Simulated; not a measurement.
# I2Na2O4H8, r2SCAN: a self-consistent calculation at fixed positions

Program: an electronic-structure code (development build), plane waves with its own PAW datasets. The cell is disordered. It was generated, and needn't be a real material.

## Input

Lengths are in Å, energies in eV and positions fractional. Keys for the starting density, mixing and convergence are left out.

```yaml
crystal:
  lattice:
    - [5.683349, -1.047011, -0.354208]
    - [-0.030466, 6.508093, 0.508735]
    - [0.76396, 0.480063, 7.07456]
  atoms:
    - { symbol: I, position: [0.756883, 0.356858, 0.422054] }
    - { symbol: I, position: [0.823252, 0.855293, 0.515811] }
    - { symbol: Na, position: [0.353072, 0.994294, 0.206793] }
    - { symbol: Na, position: [0.409655, 0.451705, 0.815008] }
    - { symbol: O, position: [0.69175, 0.819239, 0.971579] }
    - { symbol: O, position: [0.9918, 0.061286, 0.819195] }
    - { symbol: O, position: [0.944657, 0.256261, 0.070295] }
    - { symbol: O, position: [0.152046, 0.545998, 0.158428] }
    - { symbol: H, position: [0.400389, 0.642074, 0.450367] }
    - { symbol: H, position: [0.118218, 0.631102, 0.409506] }
    - { symbol: H, position: [0.878358, 0.953357, 0.158356] }
    - { symbol: H, position: [0.567378, 0.649458, 0.253929] }
    - { symbol: H, position: [0.664965, 0.086419, 0.74069] }
    - { symbol: H, position: [0.852917, 0.690958, 0.181448] }
    - { symbol: H, position: [0.032348, 0.563257, 0.638554] }
    - { symbol: H, position: [0.183264, 0.183746, 0.576395] }
kpoints:
  mp_grid: { grid: [3, 3, 3], shift: [0.0, 0.5, 0.5] }
magnetization:
  spin_polarized: false
scf:
  occupations: { method: fermi_dirac }
  lower_state_search: "off"
hamiltonian:
  pseudopotentials: { kind: paw }
  xc: r2scan
basis:
  ecutwfc: 500
```

## Result

- Free energy: -20406.8673 eV per cell, -1275.4292 eV per atom (its zero depends on the PAW datasets)
- Energy extrapolated to zero smearing: -20406.7752 eV per cell
- Valence electrons: 84
- k-points at the start of the run: 14
- Spin: not polarised

Electrons near each atom are the smooth valence density's integral over a sphere (radii in Å: I 1.40, Na 1.40, O 0.95, H 0.66). The spheres may overlap, only waves up to 11 Å⁻¹ are summed, and the values aren't ionic charges.

| Atom | Electrons |
|---|---|
| I 1 | 14.91 |
| I 2 | 14.91 |
| Na 3 | 8.07 |
| Na 4 | 8.06 |
| O 5 | 5.25 |
| O 6 | 5.19 |
| O 7 | 5.20 |
| O 8 | 5.24 |
| H 9 | 0.48 |
| H 10 | 0.42 |
| H 11 | 0.39 |
| H 12 | 0.42 |
| H 13 | 0.38 |
| H 14 | 0.39 |
| H 15 | 0.46 |
| H 16 | 0.43 |

Long-wave Fourier components of the smooth valence density, as its integral over the cell times exp(-iG·r), in electrons:

| h k l | d, Å | Re | Im |
|---|---|---|---|
| 0 0 1 | 7.044 | -8.75 | -8.22 |
| 0 1 0 | 6.334 | 1.26 | -0.85 |
| 1 0 0 | 5.674 | 8.70 | 19.6 |
| 0 1 1 | 5.115 | -0.26 | -1.31 |
| 1 -1 0 | 4.711 | 7.43 | 6.49 |
| 1 0 1 | 4.558 | -3.91 | -21.3 |
| 0 1 -1 | 4.388 | 2.14 | -2.90 |
| 1 0 -1 | 4.292 | -2.97 | -18.4 |
| 1 -1 -1 | 4.035 | 9.25 | -10.8 |
| 1 1 0 | 3.866 | 3.54 | 2.34 |
| 1 -1 1 | 3.807 | -7.69 | 36.0 |
| 1 1 1 | 3.600 | -16.5 | 1.65 |
| 0 0 2 | 3.522 | 8.52 | 4.61 |
| 0 1 2 | 3.300 | 8.90 | -1.57 |

This state isn't known to be the ground state.
